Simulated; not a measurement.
# O, r2SCAN: a self-consistent calculation at fixed positions

Program: an electronic-structure code (development build), plane waves with its own PAW datasets. The system is an isolated atom, molecule or cluster in a periodic box.

## Input

Lengths are in Å, energies in eV and positions fractional. Keys for the starting density, mixing and convergence are left out.

```yaml
crystal:
  lattice:
    - [10.460657, 0.0, 0.0]
    - [0.0, 11.076229, 0.0]
    - [0.0, 0.0, 9.284424]
  atoms:
    - { symbol: O, position: [0.4461, 0.013584, 0.928098] }
kpoints:
  mp_grid: { grid: [1, 1, 1], shift: [0.0, 0.0, 0.0] }
magnetization:
  spin_polarized: false
scf:
  occupations: { method: fermi_dirac }
  lower_state_search: "off"
hamiltonian:
  pseudopotentials: { kind: paw }
  xc: r2scan
basis:
  ecutwfc: 500
```

## Result

- Free energy: -560.6442 eV per cell, -560.6442 eV per atom (its zero depends on the PAW datasets)
- Energy extrapolated to zero smearing: -560.4533 eV per cell
- Valence electrons: 6
- k-points at the start of the run: 1
- Spin: not polarised

Electrons near each atom are the smooth valence density's integral over a sphere (radii in Å: O 0.95). The spheres may overlap, only waves up to 11 Å⁻¹ are summed, and the values aren't ionic charges.

| Atom | Electrons |
|---|---|
| O 1 | 5.02 |

Long-wave Fourier components of the smooth valence density, as its integral over the cell times exp(-iG·r), in electrons:

| h k l | d, Å | Re | Im |
|---|---|---|---|
| 0 1 0 | 11.076 | 5.81 | -0.50 |
| 1 0 0 | 10.461 | -5.48 | -1.93 |
| 0 0 1 | 9.284 | 5.18 | 2.51 |
| 1 1 0 | 7.605 | -5.47 | -1.42 |
| 1 -1 0 | 7.605 | -5.15 | -2.32 |
| 0 1 1 | 7.115 | 5.23 | 2.01 |
| 0 1 -1 | 7.115 | 4.81 | -2.87 |
| 1 0 1 | 6.944 | -3.93 | -3.97 |
| 1 0 -1 | 6.944 | -5.55 | 0.63 |
| 1 1 1 | 5.883 | -4.13 | -3.52 |
| 1 1 -1 | 5.883 | -5.32 | 1.07 |
| 1 -1 1 | 5.883 | -3.48 | -4.17 |
| 1 -1 -1 | 5.883 | -5.43 | 0.15 |
| 0 2 0 | 5.538 | 5.28 | -0.91 |

This state isn't known to be the ground state.
